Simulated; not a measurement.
# Sb4P2Se4, PBE with spin-orbit coupling: a self-consistent calculation at fixed positions

Program: an electronic-structure code (development build), plane waves with its own PAW datasets. The cell is a known structure type with other elements put in, at an estimated volume. It was generated, and needn't be a real material.

## Input

Lengths are in Å, energies in eV and positions fractional. Keys for the starting density, mixing and convergence are left out.

```yaml
crystal:
  lattice:
    - [0.0, 4.002137, 0.0]
    - [5.433565, -2.001068, 0.0]
    - [-0.047674, 2.001068, -11.419726]
  atoms:
    - { symbol: Sb, position: [0.9548, 0.7341, 0.8245] }
    - { symbol: Sb, position: [0.0452, 0.2659, 0.1755] }
    - { symbol: Sb, position: [0.8119, 0.2259, 0.6021] }
    - { symbol: Sb, position: [0.1881, 0.7741, 0.3979] }
    - { symbol: P, position: [0.3942, 0.7728, 0.9844] }
    - { symbol: P, position: [0.6058, 0.2272, 0.0156] }
    - { symbol: Se, position: [0.2114, 0.1852, 0.7624] }
    - { symbol: Se, position: [0.7886, 0.8148, 0.2376] }
    - { symbol: Se, position: [0.5937, 0.779, 0.5916] }
    - { symbol: Se, position: [0.4063, 0.221, 0.4084] }
kpoints:
  mp_grid: { grid: [5, 4, 2], shift: [0.0, 0.0, 0.0] }
magnetization:
  noncollinear: true
  spin_orbit: true
scf:
  occupations: { method: fermi_dirac }
hamiltonian:
  pseudopotentials: { kind: paw_fr }
  xc: pbe
basis:
  ecutwfc: 420
```

## Result

- Free energy: -49336.0874 eV per cell, -4933.6087 eV per atom (its zero depends on the PAW datasets)
- Energy extrapolated to zero smearing: -49336.0803 eV per cell
- Valence electrons: 134
- k-points at the start of the run: 22
- Spin: spinor wavefunctions, with every site's spin moment under 0.01 μB

Electrons near each atom are the smooth valence density's integral over a sphere (radii in Å: Sb 1.40, P 1.39, Se 1.40). The spheres may overlap, only waves up to 11 Å⁻¹ are summed, and the values aren't ionic charges.

| Atom | Electrons |
|---|---|
| Sb 1 | 13.01 |
| Sb 2 | 13.01 |
| Sb 3 | 13.06 |
| Sb 4 | 13.06 |
| P 5 | 4.20 |
| P 6 | 4.20 |
| Se 7 | 15.06 |
| Se 8 | 15.06 |
| Se 9 | 15.10 |
| Se 10 | 15.10 |

Long-wave Fourier components of the smooth valence density, as its integral over the cell times exp(-iG·r), in electrons:

| h k l | d, Å | Re | Im |
|---|---|---|---|
| 0 0 1 | 11.420 | -24.3 | 0.00 |
| 0 0 2 | 5.710 | -16.8 | 0.00 |
| 0 1 0 | 5.434 | 18.4 | 0.00 |
| 0 1 -1 | 4.914 | -8.88 | 0.00 |
| 0 1 1 | 4.899 | -3.72 | 0.00 |
| 0 1 -2 | 3.944 | 6.96 | 0.00 |
| 0 1 2 | 3.928 | -16.9 | 0.00 |
| 0 0 3 | 3.807 | -10.3 | 0.00 |
| 1 0 0 | 3.707 | 9.12 | 0.00 |
| 1 -1 1 | 3.707 | 9.12 | 0.00 |
| 1 0 1 | 3.705 | 16.3 | 0.00 |
| 1 -1 0 | 3.705 | 16.3 | 0.00 |
| 1 0 -1 | 3.370 | 15.4 | 0.00 |
| 1 -1 2 | 3.370 | 15.4 | 0.00 |

This state isn't known to be the ground state.
